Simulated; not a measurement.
# Tb2Ru2As2Se2, r2SCAN +U: a self-consistent calculation at fixed positions

Program: an electronic-structure code (development build), plane waves with its own PAW datasets. The cell is a known structure type with other elements put in, at an estimated volume. It was generated, and needn't be a real material.

## Input

Lengths are in Å, energies in eV and positions fractional. Keys for the starting density, mixing and convergence are left out.

```yaml
crystal:
  lattice:
    - [4.3690242, 0.0, 0.0]
    - [0.0, 4.3690242, 0.0]
    - [0.0, 0.0, 8.75999508]
  atoms:
    - { symbol: Tb, position: [0.25, 0.25, 0.13338], spin: 6.0 }
    - { symbol: Tb, position: [0.75, 0.75, 0.86662], spin: -6.0 }
    - { symbol: Ru, position: [0.75, 0.25, 0.5], spin: 2.0 }
    - { symbol: Ru, position: [0.25, 0.75, 0.5], spin: -2.0 }
    - { symbol: As, position: [0.25, 0.25, 0.6664], spin: 0.0 }
    - { symbol: As, position: [0.75, 0.75, 0.3336], spin: 0.0 }
    - { symbol: Se, position: [0.75, 0.25, 0.0], spin: 0.0 }
    - { symbol: Se, position: [0.25, 0.75, 0.0], spin: 0.0 }
kpoints:
  mp_grid: { grid: [4, 4, 2], shift: [0.5, 0.5, 0.0] }
magnetization:
  spin_polarized: true
scf:
  occupations: { method: methfessel_paxton, width: 0.2834 }
hamiltonian:
  pseudopotentials: { kind: paw }
  xc: r2scan
  hubbard:
    projectors: all-electron-ortho-atomic
    sites:
      - { species: Ru, l: d, u_eff: 0.79 }
      - { species: Tb, l: f, u_eff: 7.02 }
basis:
  ecutwfc: 500
```

## Result

- Free energy: -52381.7167 eV per cell, -6547.7146 eV per atom (its zero depends on the PAW datasets)
- Energy extrapolated to zero smearing: -52381.7168 eV per cell
- Valence electrons: 132
- k-points at the start of the run: 16 (the crystal's symmetry wasn't imposed)
- Spin: collinear
- Total spin moment of the cell: about 0.7 μB

Electrons near each atom are the smooth valence density's integral over a sphere (radii in Å: Tb 1.40, Ru 1.40, As 1.40, Se 1.40). The spheres may overlap, only waves up to 11 Å⁻¹ are summed, and the values aren't ionic charges. The spin moments are the program's own, from other spheres that don't overlap.

| Atom | Electrons | Spin moment, μB |
|---|---|---|
| Tb 1 | 17.12 | 5.99 |
| Tb 2 | 17.11 | -5.98 |
| Ru 3 | 14.90 | 0.37 |
| Ru 4 | 14.91 | 0.35 |
| As 5 | 14.06 | -0.03 |
| As 6 | 14.06 | -0.05 |
| Se 7 | 15.82 | 0.00 |
| Se 8 | 15.82 | 0.00 |

Long-wave Fourier components of the smooth valence density, as its integral over the cell times exp(-iG·r), in electrons:

| h k l | d, Å | Re | Im |
|---|---|---|---|
| 0 0 1 | 8.760 | 9.63 | 0.00 |
| 0 0 2 | 4.380 | 36.3 | 0.00 |
| 0 1 1 | 3.910 | -0.10 | 0.00 |
| 0 1 -1 | 3.910 | 0.10 | 0.00 |
| 1 0 1 | 3.910 | -0.10 | 0.00 |
| 1 0 -1 | 3.910 | 0.10 | 0.00 |
| 0 1 2 | 3.093 | -41.2 | 0.00 |
| 0 1 -2 | 3.093 | 41.2 | 0.00 |
| 1 0 2 | 3.093 | -41.2 | 0.00 |
| 1 0 -2 | 3.093 | 41.2 | 0.00 |
| 1 1 0 | 3.089 | -1.65 | 0.00 |
| 1 -1 0 | 3.089 | 1.65 | 0.00 |
| 0 0 3 | 2.920 | 4.47 | 0.00 |
| 1 1 1 | 2.913 | -2.38 | 0.00 |

This state isn't known to be the ground state. An open f shell has many self-consistent states, and a run often ends in a higher one.
